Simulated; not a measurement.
# Mn2Pd2As2, PBE with spin-orbit coupling: a self-consistent calculation at fixed positions

Program: an electronic-structure code (development build), plane waves with its own PAW datasets. The cell is a known structure type with other elements put in, then strained and with its atoms displaced. It was generated, and needn't be a real material.

## Input

Lengths are in Å, energies in eV and positions fractional. Keys for the starting density, mixing and convergence are left out.

```yaml
crystal:
  lattice:
    - [3.883275, -0.035399, -0.116372]
    - [-0.035399, 3.811289, 0.068304]
    - [-0.176402, 0.103538, 5.9241]
  atoms:
    - { symbol: Mn, position: [0.999339, 0.978765, 0.997796] }
    - { symbol: Mn, position: [0.505181, 0.483184, 0.013564] }
    - { symbol: Pd, position: [0.508682, 0.011731, 0.731542] }
    - { symbol: Pd, position: [0.010572, 0.494551, 0.273833] }
    - { symbol: As, position: [0.487064, 0.004376, 0.273816] }
    - { symbol: As, position: [0.98962, 0.484415, 0.715517] }
kpoints:
  mp_grid: { grid: [5, 5, 3], shift: [0.5, 0.5, 0.0] }
magnetization:
  noncollinear: true
  spin_orbit: true
scf:
  occupations: { method: cold, width: 0.0104 }
hamiltonian:
  pseudopotentials: { kind: paw_fr }
  xc: pbe
basis:
  ecutwfc: 420
```

## Result

- Free energy: -31459.9836 eV per cell, -5243.3306 eV per atom (its zero depends on the PAW datasets)
- Energy extrapolated to zero smearing: -31459.9836 eV per cell
- Valence electrons: 96
- k-points at the start of the run: 38
- Spin: spinor wavefunctions, with every site's spin moment under 0.01 μB

Electrons near each atom are the smooth valence density's integral over a sphere (radii in Å: Mn 1.40, Pd 1.40, As 1.40). The spheres may overlap, only waves up to 11 Å⁻¹ are summed, and the values aren't ionic charges.

| Atom | Electrons |
|---|---|
| Mn 1 | 15.06 |
| Mn 2 | 15.05 |
| Pd 3 | 17.54 |
| Pd 4 | 17.58 |
| As 5 | 14.34 |
| As 6 | 14.24 |

Long-wave Fourier components of the smooth valence density, as its integral over the cell times exp(-iG·r), in electrons:

| h k l | d, Å | Re | Im |
|---|---|---|---|
| 0 0 1 | 5.913 | 17.9 | -1.06 |
| 1 0 0 | 3.878 | 0.00 | 0.10 |
| 0 1 0 | 3.809 | -0.01 | -2.58 |
| 1 0 -1 | 3.334 | 1.94 | 3.19 |
| 0 1 1 | 3.254 | 2.19 | 5.58 |
| 1 0 1 | 3.158 | -3.96 | -2.16 |
| 0 1 -1 | 3.153 | 0.02 | -3.98 |
| 0 0 2 | 2.957 | -20.2 | -1.98 |
| 1 -1 0 | 2.740 | -20.8 | -2.48 |
| 1 1 0 | 2.695 | -20.3 | 1.76 |
| 1 -1 -1 | 2.552 | 24.5 | -1.86 |
| 1 1 -1 | 2.468 | 23.6 | 2.49 |
| 1 1 1 | 2.437 | 23.4 | 1.66 |
| 1 -1 1 | 2.425 | 23.1 | -3.10 |

A later search on this cell and these settings reached a state 97 meV per atom lower, so the state above isn't the ground state.
